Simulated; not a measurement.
# Si2Y, HSE06: a self-consistent calculation at fixed positions

Program: an electronic-structure code (development build), plane waves with its own PAW datasets. The cell is a known structure type with other elements put in, then strained and with its atoms displaced. It was generated, and needn't be a real material.

## Input

Lengths are in Å, energies in eV and positions fractional. Keys for the starting density, mixing and convergence are left out.

```yaml
crystal:
  lattice:
    - [4.050474, -0.097761, -0.057984]
    - [-2.109901, 3.690867, 0.037121]
    - [-0.056527, 0.00915, 4.083852]
  atoms:
    - { symbol: Si, position: [0.323221, 0.665719, 0.493328] }
    - { symbol: Si, position: [0.653933, 0.343174, 0.521539] }
    - { symbol: "Y", position: [0.988428, 0.002251, 0.015132] }
kpoints:
  mp_grid: { grid: [4, 3, 3], shift: [0, 0, 0] }
magnetization:
  spin_polarized: false
scf:
  occupations: { method: gaussian, width: 0.0183 }
hamiltonian:
  pseudopotentials: { kind: paw }
  xc: hse06
basis:
  ecutwfc: 420
```

## Result

The hybrid ran on the mesh above. Its free energy and density were then corrected to a 5×5×5 mesh, by adding the change that a PBE run showed between the two meshes.

- Free energy: -5125.1809 eV per cell, -1708.3936 eV per atom (its zero depends on the PAW datasets)
- Valence electrons: 19
- k-points at the start of the run: 19
- Spin: not polarised

Electrons near each atom are the smooth valence density's integral over a sphere (radii in Å: Si 1.40, Y 1.40). The spheres may overlap, only waves up to 11 Å⁻¹ are summed, and the values aren't ionic charges.

| Atom | Electrons |
|---|---|
| Si 1 | 3.53 |
| Si 2 | 3.53 |
| Y 3 | 8.83 |

Long-wave Fourier components of the smooth valence density, as its integral over the cell times exp(-iG·r), in electrons:

| h k l | d, Å | Re | Im |
|---|---|---|---|
| 0 0 1 | 4.083 | 2.96 | -0.48 |
| 0 1 0 | 3.639 | 4.55 | -0.04 |
| 1 -1 0 | 3.609 | 4.76 | 0.39 |
| 1 0 0 | 3.467 | 4.48 | 0.33 |
| 1 -1 -1 | 2.741 | 5.12 | 0.92 |
| 0 1 1 | 2.721 | 5.49 | -0.57 |
| 0 1 -1 | 2.712 | 5.21 | 0.38 |
| 1 0 -1 | 2.672 | 5.22 | 0.84 |
| 1 -1 1 | 2.669 | 5.20 | 0.00 |
| 1 0 1 | 2.614 | 4.83 | -0.08 |
| 1 -2 0 | 2.125 | 3.46 | 0.36 |
| 0 0 2 | 2.041 | 2.92 | -0.55 |
| 1 1 0 | 2.038 | 3.00 | 0.17 |
| 2 -1 0 | 2.023 | 2.89 | 0.47 |

This state isn't known to be the ground state.
